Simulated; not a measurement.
# Pt4Ti4Si4, r2SCAN: a self-consistent calculation at fixed positions

Program: an electronic-structure code (development build), plane waves with its own PAW datasets. The cell is a known structure type with other elements put in, at an estimated volume. It was generated, and needn't be a real material.

## Input

Lengths are in Å, energies in eV and positions fractional. Keys for the starting density, mixing and convergence are left out.

```yaml
crystal:
  lattice:
    - [6.48669038, 0.0, 0.0]
    - [0.0, 3.87286034, 0.0]
    - [0.0, 0.0, 7.46747344]
  atoms:
    - { symbol: Pt, position: [0.14473, 0.25, 0.06331] }
    - { symbol: Pt, position: [0.35527, 0.75, 0.56331] }
    - { symbol: Pt, position: [0.64473, 0.25, 0.43669] }
    - { symbol: Pt, position: [0.85527, 0.75, 0.93669] }
    - { symbol: Ti, position: [0.02709, 0.25, 0.68275] }
    - { symbol: Ti, position: [0.47291, 0.75, 0.18275] }
    - { symbol: Ti, position: [0.52709, 0.25, 0.81725] }
    - { symbol: Ti, position: [0.97291, 0.75, 0.31725] }
    - { symbol: Si, position: [0.25502, 0.25, 0.3786] }
    - { symbol: Si, position: [0.24498, 0.75, 0.8786] }
    - { symbol: Si, position: [0.75502, 0.25, 0.1214] }
    - { symbol: Si, position: [0.74498, 0.75, 0.6214] }
kpoints:
  mp_grid: { grid: [3, 5, 3], shift: [0.0, 0.5, 0.5] }
magnetization:
  spin_polarized: false
scf:
  occupations: { method: fermi_dirac }
  lower_state_search: "off"
hamiltonian:
  pseudopotentials: { kind: paw }
  xc: r2scan
basis:
  ecutwfc: 500
```

## Result

- Free energy: -62733.3900 eV per cell, -5227.7825 eV per atom (its zero depends on the PAW datasets)
- Energy extrapolated to zero smearing: -62733.3319 eV per cell
- Valence electrons: 136
- k-points at the start of the run: 12
- Spin: not polarised

Electrons near each atom are the smooth valence density's integral over a sphere (radii in Å: Pt 1.40, Ti 1.40, Si 1.40). The spheres may overlap, only waves up to 11 Å⁻¹ are summed, and the values aren't ionic charges.

| Atom | Electrons |
|---|---|
| Pt 1 | 17.26 |
| Pt 2 | 17.26 |
| Pt 3 | 17.26 |
| Pt 4 | 17.26 |
| Ti 5 | 10.75 |
| Ti 6 | 10.75 |
| Ti 7 | 10.75 |
| Ti 8 | 10.75 |
| Si 9 | 3.81 |
| Si 10 | 3.81 |
| Si 11 | 3.81 |
| Si 12 | 3.81 |

Long-wave Fourier components of the smooth valence density, as its integral over the cell times exp(-iG·r), in electrons:

| h k l | d, Å | Re | Im |
|---|---|---|---|
| 1 0 1 | 4.897 | 17.9 | 0.00 |
| 1 0 -1 | 4.897 | 17.9 | 0.00 |
| 0 0 2 | 3.734 | 14.0 | 0.00 |
| 0 1 1 | 3.438 | 6.16 | 0.00 |
| 0 1 -1 | 3.438 | -6.16 | 0.00 |
| 2 0 0 | 3.243 | 12.3 | 0.00 |
| 1 0 2 | 3.236 | -24.8 | 0.00 |
| 1 0 -2 | 3.236 | 24.8 | 0.00 |
| 1 1 1 | 3.038 | -26.8 | 0.00 |
| 1 1 -1 | 3.038 | -26.8 | 0.00 |
| 1 -1 1 | 3.038 | 26.8 | 0.00 |
| 1 -1 -1 | 3.038 | 26.8 | 0.00 |
| 2 0 1 | 2.975 | -7.32 | 0.00 |
| 2 0 -1 | 2.975 | 7.32 | 0.00 |

This state isn't known to be the ground state.
